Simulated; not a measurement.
# Cu2Sc2O4, r2SCAN +U: a self-consistent calculation at fixed positions

Program: an electronic-structure code (development build), plane waves with its own PAW datasets. The cell matches entry 4000164 of the Crystallography Open Database, at 1.048 times its volume per atom.

## Input

Lengths are in Å, energies in eV and positions fractional. Keys for the starting density, mixing and convergence are left out.

```yaml
crystal:
  lattice:
    - [3.27865489, 0.0, 0.0]
    - [-1.63932745, 2.83940149, 0.0]
    - [0.0, 0.0, 11.59389258]
  atoms:
    - { symbol: Cu, position: [0.3333, 0.6667, 0.25] }
    - { symbol: Cu, position: [0.6666, 0.3333, 0.75] }
    - { symbol: Sc, position: [0.0, 0.0, 0.0] }
    - { symbol: Sc, position: [0.0, 0.0, 0.5] }
    - { symbol: O, position: [0.3333, 0.6667, 0.08969] }
    - { symbol: O, position: [0.6666, 0.3333, 0.58969] }
    - { symbol: O, position: [0.3333, 0.6667, 0.41031] }
    - { symbol: O, position: [0.6667, 0.3334, 0.91031] }
kpoints:
  mp_grid: { grid: [6, 6, 2], shift: [0.0, 0.0, 0.0] }
magnetization:
  spin_polarized: false
scf:
  occupations: { method: fermi_dirac }
hamiltonian:
  pseudopotentials: { kind: paw }
  xc: r2scan
  hubbard:
    projectors: all-electron-ortho-atomic
    sites: [{ species: Cu, l: d, u_eff: 5.15 }]
basis:
  ecutwfc: 500
```

## Result

- Free energy: -19826.8802 eV per cell, -2478.3600 eV per atom (its zero depends on the PAW datasets)
- Energy extrapolated to zero smearing: -19826.8802 eV per cell
- Valence electrons: 84
- k-points at the start of the run: 40
- Spin: not polarised

Electrons near each atom are the smooth valence density's integral over a sphere (radii in Å: Cu 1.40, Sc 1.40, O 0.95). The spheres may overlap, only waves up to 11 Å⁻¹ are summed, and the values aren't ionic charges.

| Atom | Electrons |
|---|---|
| Cu 1 | 18.88 |
| Cu 2 | 18.88 |
| Sc 3 | 9.74 |
| Sc 4 | 9.74 |
| O 5 | 5.76 |
| O 6 | 5.76 |
| O 7 | 5.76 |
| O 8 | 5.76 |

Eigenvalues of the Hubbard occupation matrices (for one spin):

- Cu 1 3d: 0.89 1.00 1.00 1.00 1.00
- Cu 2 3d: 0.89 1.00 1.00 1.00 1.00

Long-wave Fourier components of the smooth valence density, as its integral over the cell times exp(-iG·r), in electrons:

| h k l | d, Å | Re | Im |
|---|---|---|---|
| 0 0 2 | 5.797 | -7.21 | 0.00 |
| 0 0 4 | 2.898 | 29.9 | 0.00 |
| 0 1 0 | 2.839 | -11.1 | 0.00 |
| 1 -1 0 | 2.839 | -11.1 | -0.01 |
| 1 0 0 | 2.839 | -11.1 | -0.01 |
| 0 1 1 | 2.758 | 32.2 | 0.00 |
| 0 1 -1 | 2.758 | -32.2 | 0.00 |
| 1 -1 1 | 2.758 | 32.2 | 0.01 |
| 1 -1 -1 | 2.758 | -32.2 | -0.01 |
| 1 0 1 | 2.758 | -32.2 | -0.01 |
| 1 0 -1 | 2.758 | 32.2 | 0.01 |
| 0 1 2 | 2.550 | 20.8 | 0.00 |
| 0 1 -2 | 2.550 | 20.8 | 0.00 |
| 1 -1 2 | 2.550 | 20.8 | 0.00 |

This state isn't known to be the ground state.
